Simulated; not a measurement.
# Li4Co2Sn2S8, PBE: a self-consistent calculation at fixed positions

Program: an electronic-structure code (development build), plane waves with its own PAW datasets. The cell is strained, with displaced atoms. It was generated, and needn't be a real material.

## Input

Lengths are in Å, energies in eV and positions fractional. Keys for the starting density, mixing and convergence are left out.

```yaml
crystal:
  lattice:
    - [6.285226, 0.022235, 0.046637]
    - [0.02355, 6.627434, 0.033881]
    - [0.060025, 0.04005, 7.652996]
  atoms:
    - { symbol: Li, position: [0.279857, 0.151533, 0.420728] }
    - { symbol: Li, position: [0.837088, 0.890362, 0.939994] }
    - { symbol: Li, position: [0.344313, 0.665259, 0.180372] }
    - { symbol: Li, position: [0.776737, 0.301892, 0.710504] }
    - { symbol: Co, position: [0.858241, 0.338278, 0.197042], spin: 3.0 }
    - { symbol: Co, position: [0.289279, 0.664207, 0.712375], spin: 3.0 }
    - { symbol: Sn, position: [0.267746, 0.211951, 0.976025] }
    - { symbol: Sn, position: [0.75759, 0.84897, 0.475658] }
    - { symbol: S, position: [0.436489, 0.307814, 0.199079] }
    - { symbol: S, position: [0.936486, 0.712836, 0.690539] }
    - { symbol: S, position: [0.921074, 0.222532, 0.965858] }
    - { symbol: S, position: [0.433562, 0.845024, 0.465453] }
    - { symbol: S, position: [0.399536, 0.853053, 0.961152] }
    - { symbol: S, position: [0.936316, 0.180257, 0.468101] }
    - { symbol: S, position: [0.456788, 0.37564, 0.75273] }
    - { symbol: S, position: [0.926705, 0.642583, 0.203403] }
kpoints:
  mp_grid: { grid: [3, 3, 3], shift: [0.5, 0.5, 0.0] }
magnetization:
  spin_polarized: true
scf:
  occupations: { method: fermi_dirac }
hamiltonian:
  pseudopotentials: { kind: paw }
  xc: pbe
basis:
  ecutwfc: 420
```

## Result

- Free energy: -30341.9714 eV per cell, -1896.3732 eV per atom (its zero depends on the PAW datasets)
- Energy extrapolated to zero smearing: -30341.9490 eV per cell
- Valence electrons: 122
- k-points at the start of the run: 14
- Spin: collinear
- Total spin moment of the cell: about 0.0 μB

Electrons near each atom are the smooth valence density's integral over a sphere (radii in Å: Li 1.40, Co 1.39, Sn 1.40, S 1.32). The spheres may overlap, only waves up to 11 Å⁻¹ are summed, and the values aren't ionic charges. The spin moments are the program's own, from other spheres that don't overlap.

| Atom | Electrons | Spin moment, μB |
|---|---|---|
| Li 1 | 3.23 | 0.00 |
| Li 2 | 2.85 | 0.01 |
| Li 3 | 3.04 | 0.00 |
| Li 4 | 3.36 | 0.00 |
| Co 5 | 17.03 | 1.90 |
| Co 6 | 16.51 | -2.14 |
| Sn 7 | 12.84 | 0.00 |
| Sn 8 | 12.79 | 0.00 |
| S 9 | 5.60 | 0.04 |
| S 10 | 5.58 | -0.04 |
| S 11 | 5.91 | 0.06 |
| S 12 | 5.73 | -0.04 |
| S 13 | 5.37 | -0.08 |
| S 14 | 5.42 | 0.07 |
| S 15 | 5.54 | -0.07 |
| S 16 | 5.43 | 0.11 |

Long-wave Fourier components of the smooth valence density, as its integral over the cell times exp(-iG·r), in electrons:

| h k l | d, Å | Re | Im |
|---|---|---|---|
| 0 0 1 | 7.652 | 3.44 | 0.59 |
| 0 1 0 | 6.627 | -5.97 | -3.24 |
| 1 0 0 | 6.285 | 5.12 | -2.67 |
| 0 1 1 | 5.035 | -26.9 | -24.8 |
| 0 1 -1 | 4.984 | 14.1 | -24.2 |
| 1 0 1 | 4.893 | 23.9 | -23.7 |
| 1 0 -1 | 4.821 | -20.8 | -2.02 |
| 1 1 0 | 4.576 | 2.42 | -5.81 |
| 1 -1 0 | 4.544 | -7.94 | 13.2 |
| 1 1 1 | 3.959 | -18.2 | 2.92 |
| 1 -1 1 | 3.914 | -7.97 | -4.94 |
| 1 -1 -1 | 3.901 | 4.34 | -13.3 |
| 1 1 -1 | 3.896 | 14.5 | -21.8 |
| 0 0 2 | 3.826 | -4.47 | -8.94 |

This state isn't known to be the ground state.
